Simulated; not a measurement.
# GdO2, r2SCAN: a self-consistent calculation at fixed positions

Program: an electronic-structure code (development build), plane waves with its own PAW datasets. The system is an isolated atom, molecule or cluster in a periodic box.

## Input

Lengths are in Å, energies in eV and positions fractional. Keys for the starting density, mixing and convergence are left out.

```yaml
crystal:
  lattice:
    - [8.72896, 0.0, 0.0]
    - [0.0, 10.576663, 0.0]
    - [0.0, 0.0, 8.716782]
  atoms:
    - { symbol: Gd, position: [0.540766824, 0.534646373, 0.423472076] }
    - { symbol: O, position: [0.422881259, 0.650994497, 0.576527924] }
    - { symbol: O, position: [0.577118741, 0.349005503, 0.517904325] }
kpoints:
  mp_grid: { grid: [1, 1, 1], shift: [0.0, 0.0, 0.0] }
magnetization:
  spin_polarized: false
scf:
  occupations: { method: fermi_dirac }
  lower_state_search: standard
hamiltonian:
  pseudopotentials: { kind: paw }
  xc: r2scan
basis:
  ecutwfc: 500
```

## Result

- Free energy: -10471.2969 eV per cell, -3490.4323 eV per atom (its zero depends on the PAW datasets)
- Energy extrapolated to zero smearing: -10471.2129 eV per cell
- Valence electrons: 30
- k-points at the start of the run: 1
- Spin: not polarised

Electrons near each atom are the smooth valence density's integral over a sphere (radii in Å: Gd 1.40, O 0.95). The spheres may overlap, only waves up to 11 Å⁻¹ are summed, and the values aren't ionic charges.

| Atom | Electrons |
|---|---|
| Gd 1 | 15.97 |
| O 2 | 5.46 |
| O 3 | 5.42 |

Long-wave Fourier components of the smooth valence density, as its integral over the cell times exp(-iG·r), in electrons:

| h k l | d, Å | Re | Im |
|---|---|---|---|
| 0 1 0 | 10.577 | -23.1 | 3.44 |
| 1 0 0 | 8.729 | -26.4 | 3.97 |
| 0 0 1 | 8.717 | -25.9 | -3.58 |
| 1 1 0 | 6.732 | 24.4 | -6.92 |
| 1 -1 0 | 6.732 | 16.7 | -0.56 |
| 0 1 1 | 6.727 | 19.5 | 2.36 |
| 0 1 -1 | 6.727 | 20.1 | -7.09 |
| 1 0 1 | 6.168 | 25.5 | -0.03 |
| 1 0 -1 | 6.168 | 20.1 | -7.17 |
| 1 1 1 | 5.328 | -23.2 | 2.61 |
| 1 1 -1 | 5.328 | -19.1 | 8.42 |
| 1 -1 1 | 5.328 | -16.5 | -5.03 |
| 1 -1 -1 | 5.328 | -11.8 | 7.14 |
| 0 2 0 | 5.288 | 9.14 | -5.96 |

This state isn't known to be the ground state.
